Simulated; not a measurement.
# Ni2Yb2In4, PBE: a self-consistent calculation at fixed positions

Program: an electronic-structure code (development build), plane waves with its own PAW datasets. The cell matches entry 1537001 of the Crystallography Open Database, at 0.999 times its volume per atom.

## Input

Lengths are in Å, energies in eV and positions fractional. Keys for the starting density, mixing and convergence are left out.

```yaml
crystal:
  lattice:
    - [2.15240597, 5.16273566, 0.0]
    - [2.15240597, -5.16273566, 0.0]
    - [0.0, 0.0, -7.57767648]
  atoms:
    - { symbol: Ni, position: [0.78122, 0.21878, 0.75] }
    - { symbol: Ni, position: [0.21878, 0.78122, 0.25] }
    - { symbol: Yb, position: [0.06221, 0.93779, 0.75] }
    - { symbol: Yb, position: [0.93779, 0.06221, 0.25] }
    - { symbol: In, position: [0.35197, 0.64803, 0.94763] }
    - { symbol: In, position: [0.64803, 0.35197, 0.44763] }
    - { symbol: In, position: [0.64803, 0.35197, 0.05237] }
    - { symbol: In, position: [0.35197, 0.64803, 0.55237] }
kpoints:
  mp_grid: { grid: [5, 5, 3], shift: [0.0, 0.0, 0.5] }
magnetization:
  spin_polarized: true
scf:
  occupations: { method: gaussian, width: 0.0244 }
hamiltonian:
  pseudopotentials: { kind: paw }
  xc: pbe
basis:
  ecutwfc: 420
```

## Result

- Free energy: -61663.9165 eV per cell, -7707.9896 eV per atom (its zero depends on the PAW datasets)
- Energy extrapolated to zero smearing: -61663.9144 eV per cell
- Valence electrons: 136
- k-points at the start of the run: 18
- Spin: collinear, with every site's spin moment under 0.01 μB

Electrons near each atom are the smooth valence density's integral over a sphere (radii in Å: Ni 1.38, Yb 1.40, In 1.40). The spheres may overlap, only waves up to 11 Å⁻¹ are summed, and the values aren't ionic charges.

| Atom | Electrons |
|---|---|
| Ni 1 | 17.64 |
| Ni 2 | 17.64 |
| Yb 3 | 22.04 |
| Yb 4 | 22.04 |
| In 5 | 11.59 |
| In 6 | 11.59 |
| In 7 | 11.59 |
| In 8 | 11.59 |

Long-wave Fourier components of the smooth valence density, as its integral over the cell times exp(-iG·r), in electrons:

| h k l | d, Å | Re | Im |
|---|---|---|---|
| 1 -1 0 | 5.163 | -12.9 | 0.00 |
| 1 -1 1 | 4.267 | 3.44 | 0.00 |
| 1 -1 -1 | 4.267 | -3.44 | 0.00 |
| 0 1 0 | 3.973 | 18.6 | 0.00 |
| 1 0 0 | 3.973 | 18.6 | 0.00 |
| 0 0 2 | 3.789 | -38.5 | 0.00 |
| 0 1 1 | 3.519 | 6.22 | 0.00 |
| 0 1 -1 | 3.519 | -6.22 | 0.00 |
| 1 0 1 | 3.519 | -6.22 | 0.00 |
| 1 0 -1 | 3.519 | 6.22 | 0.00 |
| 1 -1 2 | 3.054 | -5.04 | 0.00 |
| 1 -1 -2 | 3.054 | -5.04 | 0.00 |
| 0 1 2 | 2.742 | -47.0 | 0.00 |
| 0 1 -2 | 2.742 | -47.0 | 0.00 |

This state isn't known to be the ground state.
